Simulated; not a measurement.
# Cu4Si2Zr3, PBE: a self-consistent calculation at fixed positions

Program: an electronic-structure code (development build), plane waves with its own PAW datasets. The cell is strained, with displaced atoms. It was generated, and needn't be a real material.

## Input

Lengths are in Å, energies in eV and positions fractional. Keys for the starting density, mixing and convergence are left out.

```yaml
crystal:
  lattice:
    - [3.164852, 5.572814, -0.022046]
    - [-3.353206, 5.68156, -0.040872]
    - [0.011759, -0.022689, 4.039291]
  atoms:
    - { symbol: Cu, position: [0.986802, 0.993114, 0.482564] }
    - { symbol: Cu, position: [0.294753, 0.746378, 0.000982] }
    - { symbol: Cu, position: [0.785115, 0.973866, 0.95602] }
    - { symbol: Cu, position: [0.991379, 0.245438, 0.981439] }
    - { symbol: Si, position: [0.364141, 0.313806, 0.026354] }
    - { symbol: Si, position: [0.653913, 0.693426, 0.007369] }
    - { symbol: Zr, position: [0.580647, 0.42482, 0.476087] }
    - { symbol: Zr, position: [0.419365, 0.006468, 0.512028] }
    - { symbol: Zr, position: [0.980675, 0.596742, 0.517671] }
kpoints:
  mp_grid: { grid: [3, 3, 5], shift: [0.0, 0.5, 0.0] }
magnetization:
  spin_polarized: false
scf:
  occupations: { method: gaussian, width: 0.1524 }
  lower_state_search: "off"
hamiltonian:
  pseudopotentials: { kind: paw }
  xc: pbe
basis:
  ecutwfc: 420
```

## Result

- Free energy: -40327.6012 eV per cell, -4480.8446 eV per atom (its zero depends on the PAW datasets)
- Energy extrapolated to zero smearing: -40327.5779 eV per cell
- Valence electrons: 120
- k-points at the start of the run: 23
- Spin: not polarised

Electrons near each atom are the smooth valence density's integral over a sphere (radii in Å: Cu 1.40, Si 1.40, Zr 1.40). The spheres may overlap, only waves up to 11 Å⁻¹ are summed, and the values aren't ionic charges.

| Atom | Electrons |
|---|---|
| Cu 1 | 18.71 |
| Cu 2 | 18.74 |
| Cu 3 | 18.77 |
| Cu 4 | 18.53 |
| Si 5 | 3.54 |
| Si 6 | 3.84 |
| Zr 7 | 10.03 |
| Zr 8 | 10.03 |
| Zr 9 | 9.99 |

Long-wave Fourier components of the smooth valence density, as its integral over the cell times exp(-iG·r), in electrons:

| h k l | d, Å | Re | Im |
|---|---|---|---|
| 0 1 0 | 5.721 | 25.9 | 4.40 |
| 1 1 0 | 5.625 | 26.4 | -2.17 |
| 1 0 0 | 5.558 | 23.1 | 4.02 |
| 0 0 1 | 4.039 | 12.5 | 4.30 |
| 0 1 -1 | 3.316 | 2.72 | -2.03 |
| 1 1 -1 | 3.298 | 7.65 | -2.71 |
| 1 2 0 | 3.298 | -4.31 | 19.2 |
| 0 1 1 | 3.284 | 3.18 | 4.76 |
| 1 0 -1 | 3.269 | 5.79 | -3.82 |
| 1 0 1 | 3.266 | -1.41 | 0.96 |
| 1 1 1 | 3.264 | 3.28 | -9.30 |
| 1 -1 0 | 3.258 | 1.94 | 21.1 |
| 2 1 0 | 3.204 | -10.6 | -10.2 |
| 0 2 0 | 2.861 | 8.42 | 3.28 |

This state isn't known to be the ground state.
